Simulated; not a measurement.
# Si2Ir2, PBE: a self-consistent calculation at fixed positions

Program: an electronic-structure code (development build), plane waves with its own PAW datasets. The cell is a known structure type with other elements put in, then strained and with its atoms displaced. It was generated, and needn't be a real material.

## Input

Lengths are in Å, energies in eV and positions fractional. Keys for the starting density, mixing and convergence are left out.

```yaml
crystal:
  lattice:
    - [1.760946, 3.187749, 0.008871]
    - [-1.780745, 3.199179, 0.074217]
    - [-0.091221, 0.066966, 5.205967]
  atoms:
    - { symbol: Si, position: [0.333598, 0.338723, 0.254482] }
    - { symbol: Si, position: [0.641492, 0.673665, 0.750383] }
    - { symbol: Ir, position: [0.013309, 0.989023, 0.007186] }
    - { symbol: Ir, position: [0.011339, 0.997046, 0.492909] }
kpoints:
  mp_grid: { grid: [6, 6, 4], shift: [0.0, 0.5, 0.0] }
magnetization:
  spin_polarized: false
scf:
  occupations: { method: fermi_dirac }
  lower_state_search: "off"
hamiltonian:
  pseudopotentials: { kind: paw }
  xc: pbe
basis:
  ecutwfc: 420
```

## Result

- Free energy: -25143.9256 eV per cell, -6285.9814 eV per atom (its zero depends on the PAW datasets)
- Energy extrapolated to zero smearing: -25143.9036 eV per cell
- Valence electrons: 42
- k-points at the start of the run: 72
- Spin: not polarised

Electrons near each atom are the smooth valence density's integral over a sphere (radii in Å: Si 1.40, Ir 1.40). The spheres may overlap, only waves up to 11 Å⁻¹ are summed, and the values aren't ionic charges.

| Atom | Electrons |
|---|---|
| Si 1 | 4.00 |
| Si 2 | 3.87 |
| Ir 3 | 16.47 |
| Ir 4 | 16.49 |

Long-wave Fourier components of the smooth valence density, as the integral over the cell of the density times exp(-iG·r), in electrons:

| h k l | d, Å | Re | Im |
|---|---|---|---|
| 0 0 1 | 5.202 | -0.06 | -1.27 |
| 1 1 0 | 3.193 | 20.0 | -0.76 |
| 0 1 0 | 3.103 | 19.4 | 0.96 |
| 1 0 0 | 3.089 | 19.1 | -1.75 |
| 1 1 1 | 2.753 | 1.38 | -0.42 |
| 0 1 1 | 2.718 | -1.23 | -0.26 |
| 1 1 -1 | 2.690 | -1.21 | 1.07 |
| 1 0 -1 | 2.678 | 1.16 | 0.81 |
| 1 0 1 | 2.634 | -1.08 | -0.97 |
| 0 1 -1 | 2.615 | 1.01 | 1.18 |
| 0 0 2 | 2.601 | 15.7 | 0.04 |
| 1 1 2 | 2.042 | 11.8 | -0.41 |
| 0 1 2 | 2.038 | 11.8 | 0.52 |
| 1 0 -2 | 2.008 | 11.4 | -0.87 |

This state isn't known to be the ground state.
